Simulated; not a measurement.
# O2La2S, r2SCAN: a self-consistent calculation at fixed positions

Program: an electronic-structure code (development build), plane waves with its own PAW datasets. The cell matches entry 2106402 of the Crystallography Open Database, at 0.967 times its volume per atom.

## Input

Lengths are in Å, energies in eV and positions fractional. Keys for the starting density, mixing and convergence are left out.

```yaml
crystal:
  lattice:
    - [4.00440318, 0.0, 0.0]
    - [-2.00220159, 3.46791799, 0.0]
    - [0.0, 0.0, 6.86257192]
  atoms:
    - { symbol: O, position: [0.6667, 0.3333, 0.6287] }
    - { symbol: O, position: [0.3333, 0.6667, 0.3713] }
    - { symbol: La, position: [0.66667, 0.33333, 0.27929] }
    - { symbol: La, position: [0.33333, 0.66667, 0.72071] }
    - { symbol: S, position: [0.0, 0.0, 0.0] }
kpoints:
  mp_grid: { grid: [5, 5, 3], shift: [0.0, 0.0, 0.5] }
magnetization:
  spin_polarized: false
scf:
  occupations: { method: methfessel_paxton, width: 0.0248 }
  lower_state_search: "off"
hamiltonian:
  pseudopotentials: { kind: paw }
  xc: r2scan
basis:
  ecutwfc: 500
```

## Result

- Free energy: -14584.3789 eV per cell, -2916.8758 eV per atom (its zero depends on the PAW datasets)
- Energy extrapolated to zero smearing: -14584.3789 eV per cell
- Valence electrons: 40
- k-points at the start of the run: 24
- Spin: not polarised

Electrons near each atom are the smooth valence density's integral over a sphere (radii in Å: O 0.95, La 1.40, S 1.32). The spheres may overlap, only waves up to 11 Å⁻¹ are summed, and the values aren't ionic charges.

| Atom | Electrons |
|---|---|
| O 1 | 5.73 |
| O 2 | 5.73 |
| La 3 | 8.25 |
| La 4 | 8.25 |
| S 5 | 5.46 |

Long-wave Fourier components of the smooth valence density, as its integral over the cell times exp(-iG·r), in electrons:

| h k l | d, Å | Re | Im |
|---|---|---|---|
| 0 0 1 | 6.863 | -5.89 | 0.00 |
| 0 1 0 | 3.468 | -6.70 | 0.00 |
| 1 0 0 | 3.468 | -6.70 | 0.00 |
| 1 -1 0 | 3.468 | -6.71 | 0.00 |
| 0 0 2 | 3.431 | -6.35 | 0.00 |
| 0 1 1 | 3.095 | 5.59 | 0.00 |
| 0 1 -1 | 3.095 | 8.30 | 0.00 |
| 1 0 1 | 3.095 | 8.30 | 0.00 |
| 1 0 -1 | 3.095 | 5.59 | 0.00 |
| 1 -1 1 | 3.095 | 5.60 | 0.00 |
| 1 -1 -1 | 3.095 | 8.31 | 0.00 |
| 0 1 2 | 2.439 | -0.72 | 0.00 |
| 0 1 -2 | 2.439 | 9.38 | 0.00 |
| 1 0 2 | 2.439 | 9.38 | 0.00 |

This state isn't known to be the ground state.
